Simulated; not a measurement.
# WO3H3, a composed functional: a self-consistent calculation at fixed positions

Program: an electronic-structure code (development build), plane waves with its own PAW datasets. The system is an isolated atom, molecule or cluster in a periodic box.

## Input

Lengths are in Å, energies in eV and positions fractional. Keys for the starting density, mixing and convergence are left out.

```yaml
crystal:
  lattice:
    - [10.681057, 0.0, 0.0]
    - [0.0, 11.010389, 0.0]
    - [0.0, 0.0, 10.037607]
  atoms:
    - { symbol: W, position: [0.414794115, 0.511198655, 0.585601156], spin: 1 }
    - { symbol: O, position: [0.597067017, 0.484890812, 0.629999092] }
    - { symbol: H, position: [0.652288752, 0.480076352, 0.559021977] }
    - { symbol: O, position: [0.347711248, 0.358696673, 0.485443938] }
    - { symbol: H, position: [0.399006802, 0.337310867, 0.408151829] }
    - { symbol: O, position: [0.392917449, 0.662689133, 0.458964361] }
    - { symbol: H, position: [0.443146814, 0.651145546, 0.370000908] }
kpoints:
  mp_grid: { grid: [1, 1, 1], shift: [0.0, 0.0, 0.0] }
magnetization:
  spin_polarized: true
scf:
  occupations: { method: fermi_dirac, width: 0.0489 }
hamiltonian:
  pseudopotentials: { kind: paw }
  xc:
    exchange: { pbe: { weight: 1.0, kappa: 0.907, mu: 0.2729 } }
    correlation: lyp
basis:
  ecutwfc: 420
```

## Result

- Free energy: -12214.1663 eV per cell, -1744.8809 eV per atom (its zero depends on the PAW datasets)
- Energy extrapolated to zero smearing: -12214.1658 eV per cell
- Valence electrons: 35
- k-points at the start of the run: 1
- Spin: collinear
- Total spin moment of the cell: about 3.0 μB

Electrons near each atom are the smooth valence density's integral over a sphere (radii in Å: W 1.40, O 0.95, H 0.66). The spheres may overlap, only waves up to 11 Å⁻¹ are summed, and the values aren't ionic charges. The spin moments are the program's own, from other spheres that don't overlap.

| Atom | Electrons | Spin moment, μB |
|---|---|---|
| W 1 | 12.14 | 1.19 |
| O 2 | 5.83 | 0.02 |
| H 3 | 1.16 | 0.01 |
| O 4 | 5.75 | 0.02 |
| H 5 | 1.02 | 0.01 |
| O 6 | 5.67 | 0.02 |
| H 7 | 0.86 | 0.01 |

Long-wave Fourier components of the smooth valence density, as its integral over the cell times exp(-iG·r), in electrons:

| h k l | d, Å | Re | Im |
|---|---|---|---|
| 0 1 0 | 11.010 | -27.6 | 0.67 |
| 1 0 0 | 10.681 | -26.1 | -12.0 |
| 0 0 1 | 10.038 | -29.0 | 8.17 |
| 1 1 0 | 7.666 | 21.0 | 5.94 |
| 1 -1 0 | 7.666 | 20.9 | 9.15 |
| 0 1 1 | 7.418 | 23.4 | -9.54 |
| 0 1 -1 | 7.418 | 21.3 | 8.63 |
| 1 0 1 | 7.315 | 20.0 | 4.71 |
| 1 0 -1 | 7.315 | 23.0 | 18.1 |
| 1 1 1 | 6.093 | -16.8 | 1.54 |
| 1 1 -1 | 6.093 | -16.5 | -13.3 |
| 1 -1 1 | 6.093 | -15.5 | -1.32 |
| 1 -1 -1 | 6.093 | -18.7 | -16.0 |
| 0 2 0 | 5.505 | 12.7 | 0.21 |

This state isn't known to be the ground state.
